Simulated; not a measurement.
# Ta4O10, PBEsol: a self-consistent calculation at fixed positions

Program: an electronic-structure code (development build), plane waves with its own PAW datasets. The cell is strained, with displaced atoms. It was generated, and needn't be a real material.

## Input

Lengths are in Å, energies in eV and positions fractional. Keys for the starting density, mixing and convergence are left out.

```yaml
crystal:
  lattice:
    - [6.3292156, 2.44980156, 0.08025474]
    - [6.31664968, -2.41670122, 0.08155216]
    - [1.27929778, 0.00495801, -5.28537104]
  atoms:
    - { symbol: Ta, position: [0.4039851, 0.88435953, 0.73111468] }
    - { symbol: Ta, position: [0.10551365, 0.61773876, 0.74692381] }
    - { symbol: Ta, position: [0.62319126, 0.11631754, 0.26456736] }
    - { symbol: Ta, position: [0.87710727, 0.39508213, 0.23851804] }
    - { symbol: O, position: [0.07567029, 0.91966269, 0.75194499] }
    - { symbol: O, position: [0.91674416, 0.10179295, 0.25466434] }
    - { symbol: O, position: [0.44010952, 0.33368109, 0.99942246] }
    - { symbol: O, position: [0.66485846, 0.53831374, 0.49157846] }
    - { symbol: O, position: [0.55970476, 0.65374549, 0.99823218] }
    - { symbol: O, position: [0.34884674, 0.42495112, 0.51648029] }
    - { symbol: O, position: [0.71646455, 0.89000939, 0.62282181] }
    - { symbol: O, position: [0.16110772, 0.2429899, 0.84660608] }
    - { symbol: O, position: [0.28830365, 0.12412808, 0.34489356] }
    - { symbol: O, position: [0.87692537, 0.71997809, 0.13548528] }
kpoints:
  mp_grid: { grid: [4, 4, 4], shift: [0.0, 0.0, 0.0] }
magnetization:
  spin_polarized: false
scf:
  occupations: { method: fermi_dirac }
  lower_state_search: "off"
hamiltonian:
  pseudopotentials: { kind: paw }
  xc: pbesol
basis:
  ecutwfc: 420
```

## Result

- Free energy: -44845.1529 eV per cell, -3203.2252 eV per atom (its zero depends on the PAW datasets)
- Energy extrapolated to zero smearing: -44845.1529 eV per cell
- Valence electrons: 112
- k-points at the start of the run: 36
- Spin: not polarised

Electrons near each atom are the smooth valence density's integral over a sphere (radii in Å: Ta 1.40, O 0.95). The spheres may overlap, only waves up to 11 Å⁻¹ are summed, and the values aren't ionic charges.

| Atom | Electrons |
|---|---|
| Ta 1 | 12.42 |
| Ta 2 | 12.62 |
| Ta 3 | 12.31 |
| Ta 4 | 13.02 |
| O 5 | 5.74 |
| O 6 | 5.91 |
| O 7 | 5.88 |
| O 8 | 6.06 |
| O 9 | 5.93 |
| O 10 | 6.06 |
| O 11 | 5.82 |
| O 12 | 5.82 |
| O 13 | 5.73 |
| O 14 | 5.74 |

Long-wave Fourier components of the smooth valence density, as its integral over the cell times exp(-iG·r), in electrons:

| h k l | d, Å | Re | Im |
|---|---|---|---|
| 1 1 0 | 6.165 | -9.15 | 0.56 |
| 0 0 1 | 5.301 | -1.81 | -0.03 |
| 1 1 1 | 4.552 | -1.57 | -2.25 |
| 1 0 0 | 4.534 | -2.37 | 1.60 |
| 0 1 0 | 4.519 | 0.21 | -1.93 |
| 1 1 -1 | 3.639 | 1.47 | -0.09 |
| 1 0 1 | 3.595 | 26.5 | -1.34 |
| 0 1 1 | 3.586 | -25.2 | 1.67 |
| 1 0 -1 | 3.313 | -19.6 | -0.09 |
| 0 1 -1 | 3.309 | 18.2 | -0.61 |
| 2 1 0 | 3.147 | 4.76 | 3.17 |
| 1 2 0 | 3.132 | 1.65 | -0.11 |
| 2 2 0 | 3.082 | -26.3 | -1.21 |
| 2 2 1 | 2.967 | -1.19 | 0.71 |

This state isn't known to be the ground state.
